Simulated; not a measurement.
# Cu5Sr, HSE06: a self-consistent calculation at fixed positions

Program: an electronic-structure code (development build), plane waves with its own PAW datasets. The cell is strained, with displaced atoms. It was generated, and needn't be a real material.

## Input

Lengths are in Å, energies in eV and positions fractional. Keys for the starting density, mixing and convergence are left out.

```yaml
crystal:
  lattice:
    - [5.261623, -0.08704, 0.05258]
    - [-2.70619, 4.481187, 0.007555]
    - [0.040557, 0.030145, 3.94669]
  atoms:
    - { symbol: Cu, position: [0.316255, 0.633003, 0.960025], spin: 1.0 }
    - { symbol: Cu, position: [0.678039, 0.386513, 0.997949], spin: 1.0 }
    - { symbol: Sr, position: [0.021394, 0.988282, 0.987772], spin: 0.0 }
    - { symbol: Cu, position: [0.508115, 0.974277, 0.532733], spin: 1.0 }
    - { symbol: Cu, position: [0.512394, 0.448844, 0.507749], spin: 1.0 }
    - { symbol: Cu, position: [0.991699, 0.508666, 0.48621], spin: 1.0 }
kpoints:
  mp_grid: { grid: [2, 2, 3], shift: [0, 0, 0] }
magnetization:
  spin_polarized: true
scf:
  occupations: { method: fermi_dirac }
hamiltonian:
  pseudopotentials: { kind: paw }
  xc: hse06
basis:
  ecutwfc: 420
```

## Result

The hybrid ran on the mesh above. Its free energy and density were then corrected to a 4×4×5 mesh, by adding the change that a PBE run showed between the two meshes.

- Free energy: -36666.8986 eV per cell, -6111.1498 eV per atom (its zero depends on the PAW datasets)
- Valence electrons: 105
- k-points at the start of the run: 8
- Spin: collinear
- Total spin moment of the cell: about -0.2 μB

Electrons near each atom are the smooth valence density's integral over a sphere (radii in Å: Cu 1.40, Sr 1.40). The spheres may overlap, only waves up to 11 Å⁻¹ are summed, and the values aren't ionic charges. The spin moments are the program's own, from other spheres that don't overlap.

| Atom | Electrons | Spin moment, μB |
|---|---|---|
| Cu 1 | 18.74 | -0.01 |
| Cu 2 | 18.88 | -0.01 |
| Sr 3 | 8.17 | -0.01 |
| Cu 4 | 18.68 | -0.01 |
| Cu 5 | 18.89 | -0.02 |
| Cu 6 | 18.80 | -0.02 |

Long-wave Fourier components of the smooth valence density, as the integral over the cell of the density times exp(-iG·r), in electrons:

| h k l | d, Å | Re | Im |
|---|---|---|---|
| 1 -1 0 | 4.592 | -22.2 | -7.11 |
| 1 0 0 | 4.458 | -24.2 | 1.87 |
| 0 1 0 | 4.435 | -33.3 | 0.29 |
| 0 0 1 | 3.946 | -10.1 | 7.42 |
| 1 -1 1 | 3.007 | 6.51 | -0.11 |
| 1 0 1 | 2.993 | 9.86 | -9.20 |
| 1 -1 -1 | 2.978 | 13.6 | 4.27 |
| 0 1 1 | 2.971 | -4.49 | 4.08 |
| 0 1 -1 | 2.925 | 1.02 | 1.46 |
| 1 0 -1 | 2.918 | 3.60 | 3.12 |
| 2 -1 0 | 2.629 | 18.3 | 1.94 |
| 1 -2 0 | 2.615 | 18.5 | 18.6 |
| 1 1 0 | 2.541 | 15.1 | 0.46 |
| 2 -2 0 | 2.296 | 16.1 | -15.9 |

This state isn't known to be the ground state. The atoms' spin moments are those before the correction to the finer mesh.
